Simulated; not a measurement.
# F2Tm, a composed functional: a self-consistent calculation at fixed positions

Program: an electronic-structure code (development build), plane waves with its own PAW datasets. The cell is a known structure type with other elements put in, at an estimated volume. It was generated, and needn't be a real material.

## Input

Lengths are in Å, energies in eV and positions fractional. Keys for the starting density, mixing and convergence are left out.

```yaml
crystal:
  lattice:
    - [3.84193, 0.0, 0.0]
    - [-1.920965, 3.32721, 0.0]
    - [0.0, 0.0, 3.745358]
  atoms:
    - { symbol: F, position: [0.3333, 0.6667, 0.5] }
    - { symbol: F, position: [0.6666, 0.3333, 0.5] }
    - { symbol: Tm, position: [0.0, 0.0, 0.0] }
kpoints:
  mp_grid: { grid: [3, 3, 3], shift: [0, 0, 0] }
magnetization:
  spin_polarized: false
scf:
  occupations: { method: fermi_dirac, width: 0.0651 }
hamiltonian:
  pseudopotentials: { kind: paw }
  xc:
    exchange: pbe
    correlation: pbe
    exx: [{ coeff: 0.234, omega: 0.814 }, { coeff: 0.137 }]
basis:
  ecutwfc: 420
```

## Result

The hybrid ran on the mesh above. Its free energy and density were then corrected to a 5×5×5 mesh, by adding the change that a PBE run showed between the two meshes.

- Free energy: -14526.1138 eV per cell, -4842.0379 eV per atom (its zero depends on the PAW datasets)
- Valence electrons: 37
- k-points at the start of the run: 8
- Spin: not polarised

Electrons near each atom are the smooth valence density's integral over a sphere (radii in Å: F 0.96, Tm 1.40). The spheres may overlap, only waves up to 11 Å⁻¹ are summed, and the values aren't ionic charges.

| Atom | Electrons |
|---|---|
| F 1 | 6.71 |
| F 2 | 6.71 |
| Tm 3 | 20.66 |

Long-wave Fourier components of the smooth valence density, as its integral over the cell times exp(-iG·r), in electrons:

| h k l | d, Å | Re | Im |
|---|---|---|---|
| 0 0 1 | 3.745 | 5.26 | 0.00 |
| 0 1 0 | 3.327 | 10.9 | 0.00 |
| 1 0 0 | 3.327 | 10.9 | 0.00 |
| 1 -1 0 | 3.327 | 10.9 | 0.00 |
| 0 1 1 | 2.487 | 19.1 | 0.00 |
| 0 1 -1 | 2.487 | 19.1 | 0.00 |
| 1 0 1 | 2.487 | 19.1 | 0.00 |
| 1 0 -1 | 2.487 | 19.1 | 0.00 |
| 1 -1 1 | 2.487 | 19.1 | 0.00 |
| 1 -1 -1 | 2.487 | 19.1 | 0.00 |
| 1 1 0 | 1.921 | 19.0 | 0.00 |
| 1 -2 0 | 1.921 | 19.0 | 0.00 |
| 2 -1 0 | 1.921 | 19.0 | 0.00 |
| 0 0 2 | 1.873 | 18.3 | 0.00 |

A later search on this cell and these settings reached a state 57 meV per atom lower, so the state above isn't the ground state.
